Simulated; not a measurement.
# Ge, PBEsol: a self-consistent calculation at fixed positions

Program: an electronic-structure code (development build), plane waves with its own PAW datasets. The system is an isolated atom, molecule or cluster in a periodic box.

## Input

Lengths are in Å, energies in eV and positions fractional. Keys for the starting density, mixing and convergence are left out.

```yaml
crystal:
  lattice:
    - [8.611146, 0.0, 0.0]
    - [0.0, 9.179459, 0.0]
    - [0.0, 0.0, 8.669439]
  atoms:
    - { symbol: Ge, position: [0.698081, 0.451155, 0.91543] }
kpoints:
  mp_grid: { grid: [1, 1, 1], shift: [0.0, 0.0, 0.0] }
magnetization:
  spin_polarized: false
scf:
  occupations: { method: cold, width: 0.2807 }
  lower_state_search: "off"
hamiltonian:
  pseudopotentials: { kind: paw }
  xc: pbesol
basis:
  ecutwfc: 420
```

## Result

- Free energy: -4248.8433 eV per cell, -4248.8433 eV per atom (its zero depends on the PAW datasets)
- Energy extrapolated to zero smearing: -4248.7492 eV per cell
- Valence electrons: 14
- k-points at the start of the run: 1
- Spin: not polarised

Electrons near each atom are the smooth valence density's integral over a sphere (radii in Å: Ge 1.40). The spheres may overlap, only waves up to 11 Å⁻¹ are summed, and the values aren't ionic charges.

| Atom | Electrons |
|---|---|
| Ge 1 | 12.32 |

Long-wave Fourier components of the smooth valence density, as its integral over the cell times exp(-iG·r), in electrons:

| h k l | d, Å | Re | Im |
|---|---|---|---|
| 0 1 0 | 9.180 | -12.6 | -4.00 |
| 0 0 1 | 8.669 | 11.3 | 6.67 |
| 1 0 0 | 8.611 | -4.21 | 12.5 |
| 0 1 1 | 6.303 | -8.37 | -9.31 |
| 0 1 -1 | 6.303 | -12.2 | 2.79 |
| 1 1 0 | 6.280 | 7.40 | -10.1 |
| 1 -1 0 | 6.280 | 0.24 | -12.5 |
| 1 0 1 | 6.109 | -9.41 | 8.14 |
| 1 0 -1 | 6.109 | 2.53 | 12.2 |
| 1 1 1 | 5.086 | 10.9 | -4.70 |
| 1 1 -1 | 5.086 | 1.21 | -11.8 |
| 1 -1 1 | 5.086 | 6.22 | -10.1 |
| 1 -1 -1 | 5.086 | -5.83 | -10.4 |
| 0 2 0 | 4.590 | 9.42 | 6.63 |

This state isn't known to be the ground state.
